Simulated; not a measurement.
# Pb4Se4, PBE0: a self-consistent calculation at fixed positions

Program: an electronic-structure code (development build), plane waves with its own PAW datasets. The cell is a known structure type with other elements put in, at an estimated volume. It was generated, and needn't be a real material.

## Input

Lengths are in Å, energies in eV and positions fractional. Keys for the starting density, mixing and convergence are left out.

```yaml
crystal:
  lattice:
    - [-4.124574, 4.124574, 3.600002]
    - [4.124574, -4.124574, 3.600002]
    - [4.124574, 4.124574, -3.600002]
  atoms:
    - { symbol: Pb, position: [0.25, 0.25, 0.0] }
    - { symbol: Pb, position: [0.75, 0.75, 0.0] }
    - { symbol: Pb, position: [0.75, 0.25, 0.5] }
    - { symbol: Pb, position: [0.25, 0.75, 0.5] }
    - { symbol: Se, position: [0.679, 0.179, 0.858] }
    - { symbol: Se, position: [0.179, 0.321, 0.5] }
    - { symbol: Se, position: [0.321, 0.821, 0.142] }
    - { symbol: Se, position: [0.821, 0.679, 0.5] }
kpoints:
  mp_grid: { grid: [2, 2, 2], shift: [0, 0, 0] }
magnetization:
  spin_polarized: false
scf:
  occupations: { method: fermi_dirac }
hamiltonian:
  pseudopotentials: { kind: paw }
  xc: pbe0
basis:
  ecutwfc: 420
```

## Result

The hybrid ran on the mesh above. Its free energy and density were then corrected to a 4×4×3 mesh, by adding the change that a PBE run showed between the two meshes.

- Free energy: -69511.0054 eV per cell, -8688.8757 eV per atom (its zero depends on the PAW datasets)
- Valence electrons: 120
- k-points at the start of the run: 4
- Spin: not polarised

Electrons near each atom are the smooth valence density's integral over a sphere (radii in Å: Pb 1.40, Se 1.40). The spheres may overlap, only waves up to 11 Å⁻¹ are summed, and the values aren't ionic charges.

| Atom | Electrons |
|---|---|
| Pb 1 | 11.69 |
| Pb 2 | 11.69 |
| Pb 3 | 12.02 |
| Pb 4 | 12.02 |
| Se 5 | 14.94 |
| Se 6 | 14.94 |
| Se 7 | 14.94 |
| Se 8 | 14.94 |

Long-wave Fourier components of the smooth valence density, as its integral over the cell times exp(-iG·r), in electrons:

| h k l | d, Å | Re | Im |
|---|---|---|---|
| 0 0 1 | 5.833 | -10.8 | 0.00 |
| 1 -1 0 | 5.833 | -10.8 | 0.00 |
| 1 -1 1 | 4.125 | 6.11 | 0.00 |
| 1 -1 -1 | 4.125 | 6.11 | 0.00 |
| 1 1 -1 | 3.600 | 13.7 | 0.00 |
| 0 1 1 | 3.283 | 32.4 | 0.00 |
| 0 1 -2 | 3.283 | -32.4 | 0.00 |
| 1 0 1 | 3.283 | -32.4 | 0.00 |
| 1 0 -2 | 3.283 | 32.4 | 0.00 |
| 1 -2 0 | 3.283 | -32.4 | 0.00 |
| 1 -2 1 | 3.283 | 32.4 | 0.00 |
| 2 -1 0 | 3.283 | 32.4 | 0.00 |
| 2 -1 -1 | 3.283 | -32.4 | 0.00 |
| 0 2 -1 | 3.063 | -8.03 | 0.00 |

This state isn't known to be the ground state.
